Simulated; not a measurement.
# SeO2Er2, HSE06: a self-consistent calculation at fixed positions

Program: an electronic-structure code (development build), plane waves with its own PAW datasets. The cell is a known structure type with other elements put in, at an estimated volume. It was generated, and needn't be a real material.

## Input

Lengths are in Å, energies in eV and positions fractional. Keys for the starting density, mixing and convergence are left out.

```yaml
crystal:
  lattice:
    - [1.930015, 3.342883, 0.0]
    - [-1.930015, 3.342883, 0.0]
    - [0.0, 0.0, 6.873337]
  atoms:
    - { symbol: Se, position: [0.0, 0.0, 0.0] }
    - { symbol: O, position: [0.3333, 0.3334, 0.62] }
    - { symbol: O, position: [0.6667, 0.6666, 0.38] }
    - { symbol: Er, position: [0.3333, 0.3334, 0.29] }
    - { symbol: Er, position: [0.6667, 0.6666, 0.71] }
kpoints:
  mp_grid: { grid: [3, 3, 2], shift: [0, 0, 0] }
magnetization:
  spin_polarized: false
scf:
  occupations: { method: fermi_dirac }
hamiltonian:
  pseudopotentials: { kind: paw }
  xc: hse06
basis:
  ecutwfc: 420
```

## Result

The hybrid ran on the mesh above. Its free energy and density were then corrected to a 5×5×3 mesh, by adding the change that a PBE run showed between the two meshes.

- Free energy: -30780.4046 eV per cell, -6156.0809 eV per atom (its zero depends on the PAW datasets)
- Valence electrons: 72
- k-points at the start of the run: 8
- Spin: not polarised

Electrons near each atom are the smooth valence density's integral over a sphere (radii in Å: Se 1.40, O 0.95, Er 1.40). The spheres may overlap, only waves up to 11 Å⁻¹ are summed, and the values aren't ionic charges.

| Atom | Electrons |
|---|---|
| Se 1 | 15.12 |
| O 2 | 5.72 |
| O 3 | 5.72 |
| Er 4 | 19.95 |
| Er 5 | 19.95 |

Long-wave Fourier components of the smooth valence density, as its integral over the cell times exp(-iG·r), in electrons:

| h k l | d, Å | Re | Im |
|---|---|---|---|
| 0 0 1 | 6.873 | -3.51 | 0.00 |
| 0 0 2 | 3.437 | -15.0 | 0.00 |
| 0 1 0 | 3.343 | -8.73 | 0.00 |
| 1 0 0 | 3.343 | -8.70 | 0.00 |
| 1 1 0 | 3.343 | -8.70 | 0.00 |
| 0 1 1 | 3.006 | -0.89 | 0.00 |
| 0 1 -1 | 3.006 | 36.8 | 0.00 |
| 1 0 1 | 3.006 | -0.91 | 0.00 |
| 1 0 -1 | 3.006 | 36.8 | 0.00 |
| 1 1 1 | 3.006 | 36.8 | 0.00 |
| 1 1 -1 | 3.006 | -0.91 | 0.00 |
| 0 1 2 | 2.396 | 23.4 | 0.00 |
| 0 1 -2 | 2.396 | 16.0 | 0.00 |
| 1 0 2 | 2.396 | 23.4 | 0.00 |

This state isn't known to be the ground state.
